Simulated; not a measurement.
# Sn4Pd4Sm4, PBE: a self-consistent calculation at fixed positions

Program: an electronic-structure code (development build), plane waves with its own PAW datasets. The cell is strained, with displaced atoms. It was generated, and needn't be a real material.

## Input

Lengths are in Å, energies in eV and positions fractional. Keys for the starting density, mixing and convergence are left out.

```yaml
crystal:
  lattice:
    - [7.137602, -0.010873, -0.013894]
    - [-0.006882, 4.509517, -0.008301]
    - [-0.01507, -0.014226, 7.74553]
  atoms:
    - { symbol: Sn, position: [0.285605, 0.265794, 0.416187] }
    - { symbol: Sn, position: [0.237874, 0.772124, 0.906378] }
    - { symbol: Sn, position: [0.811949, 0.245788, 0.122164] }
    - { symbol: Sn, position: [0.690941, 0.767144, 0.595787] }
    - { symbol: Pd, position: [0.160948, 0.244096, 0.076418] }
    - { symbol: Pd, position: [0.308116, 0.746853, 0.591147] }
    - { symbol: Pd, position: [0.721594, 0.262228, 0.410494] }
    - { symbol: Pd, position: [0.813983, 0.738356, 0.901078] }
    - { symbol: Sm, position: [0.987065, 0.200458, 0.692917] }
    - { symbol: Sm, position: [0.499313, 0.737594, 0.187431] }
    - { symbol: Sm, position: [0.511918, 0.264588, 0.78555] }
    - { symbol: Sm, position: [0.009705, 0.788651, 0.297882] }
kpoints:
  mp_grid: { grid: [3, 4, 3], shift: [0.0, 0.5, 0.0] }
magnetization:
  spin_polarized: false
scf:
  occupations: { method: fermi_dirac }
  lower_state_search: "off"
hamiltonian:
  pseudopotentials: { kind: paw }
  xc: pbe
basis:
  ecutwfc: 420
```

## Result

- Free energy: -84956.0194 eV per cell, -7079.6683 eV per atom (its zero depends on the PAW datasets)
- Energy extrapolated to zero smearing: -84954.5256 eV per cell
- Valence electrons: 192
- k-points at the start of the run: 18
- Spin: not polarised

Electrons near each atom are the smooth valence density's integral over a sphere (radii in Å: Sn 1.40, Pd 1.40, Sm 1.40). The spheres may overlap, only waves up to 11 Å⁻¹ are summed, and the values aren't ionic charges.

| Atom | Electrons |
|---|---|
| Sn 1 | 12.51 |
| Sn 2 | 12.61 |
| Sn 3 | 12.73 |
| Sn 4 | 12.63 |
| Pd 5 | 17.51 |
| Pd 6 | 17.57 |
| Pd 7 | 17.61 |
| Pd 8 | 17.40 |
| Sm 9 | 13.81 |
| Sm 10 | 13.76 |
| Sm 11 | 13.81 |
| Sm 12 | 13.84 |

Long-wave Fourier components of the smooth valence density, as the integral over the cell of the density times exp(-iG·r), in electrons:

| h k l | d, Å | Re | Im |
|---|---|---|---|
| 0 0 1 | 7.745 | -2.13 | 1.68 |
| 1 0 0 | 7.138 | 4.79 | 1.87 |
| 1 0 -1 | 5.259 | 11.9 | 4.57 |
| 1 0 1 | 5.239 | 13.8 | -8.09 |
| 0 1 0 | 4.510 | 4.38 | 0.14 |
| 0 1 -1 | 3.903 | 11.9 | 1.01 |
| 0 1 1 | 3.891 | -12.7 | 4.41 |
| 0 0 2 | 3.873 | 2.37 | -3.71 |
| 1 -1 0 | 3.818 | 3.34 | 7.32 |
| 1 1 0 | 3.807 | 12.3 | -9.84 |
| 2 0 0 | 3.569 | -28.3 | 3.70 |
| 1 -1 1 | 3.426 | 14.0 | 1.68 |
| 1 1 -1 | 3.424 | -10.5 | -2.62 |
| 1 -1 -1 | 3.423 | 7.65 | -3.22 |

This state isn't known to be the ground state. Spin polarisation was switched off, and a magnetic state may lie much lower.
